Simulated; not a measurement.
# Zn2Os, PBE: a self-consistent calculation at fixed positions

Program: an electronic-structure code (development build), plane waves with its own PAW datasets. The cell is a known structure type with other elements put in, at an estimated volume. It was generated, and needn't be a real material.

## Input

Lengths are in Å, energies in eV and positions fractional. Keys for the starting density, mixing and convergence are left out.

```yaml
crystal:
  lattice:
    - [0.0, 2.64617157, 2.64617157]
    - [2.64617157, 0.0, 2.64617157]
    - [2.64617157, 2.64617157, 0.0]
  atoms:
    - { symbol: Zn, position: [0.25, 0.25, 0.25] }
    - { symbol: Zn, position: [0.75, 0.75, 0.75] }
    - { symbol: Os, position: [0.0, 0.0, 0.0], spin: 2, spin_axis: [1.0, 0.0, 0.0] }
kpoints:
  mp_grid: { grid: [6, 6, 6], shift: [0.0, 0.0, 0.0] }
magnetization:
  noncollinear: true
  spin_orbit: false
  spin_spiral: { q: [-0.2, -0.462, 0.342] }
scf:
  occupations: { method: cold, width: 0.0655 }
hamiltonian:
  pseudopotentials: { kind: paw }
  xc: pbe
basis:
  ecutwfc: 420
```

## Result

- Free energy: -18017.5709 eV per cell, -6005.8570 eV per atom (its zero depends on the PAW datasets)
- Energy extrapolated to zero smearing: -18017.5718 eV per cell
- Valence electrons: 40
- k-points at the start of the run: 112
- Spin: spinor wavefunctions, with every site's spin moment under 0.01 μB

Electrons near each atom are the smooth valence density's integral over a sphere (radii in Å: Zn 1.40, Os 1.40). The spheres may overlap, only waves up to 11 Å⁻¹ are summed, and the values aren't ionic charges.

| Atom | Electrons |
|---|---|
| Zn 1 | 12.68 |
| Zn 2 | 12.68 |
| Os 3 | 15.65 |

Long-wave Fourier components of the smooth valence density, as its integral over the cell times exp(-iG·r), in electrons:

| h k l | d, Å | Re | Im |
|---|---|---|---|
| 0 0 1 | 3.055 | 9.33 | 0.00 |
| 0 1 0 | 3.055 | 9.33 | 0.00 |
| 1 0 0 | 3.055 | 9.33 | 0.00 |
| 1 1 1 | 3.055 | 9.33 | 0.00 |
| 0 1 1 | 2.646 | -7.63 | 0.00 |
| 1 0 1 | 2.646 | -7.63 | 0.00 |
| 1 1 0 | 2.646 | -7.64 | 0.00 |
| 0 1 -1 | 1.871 | 16.4 | 0.00 |
| 1 0 -1 | 1.871 | 16.4 | 0.00 |
| 1 1 2 | 1.871 | 16.4 | 0.00 |
| 1 2 1 | 1.871 | 16.4 | 0.00 |
| 1 -1 0 | 1.871 | 16.4 | 0.00 |
| 2 1 1 | 1.871 | 16.4 | 0.00 |
| 0 1 2 | 1.596 | 3.05 | 0.00 |

This state isn't known to be the ground state.
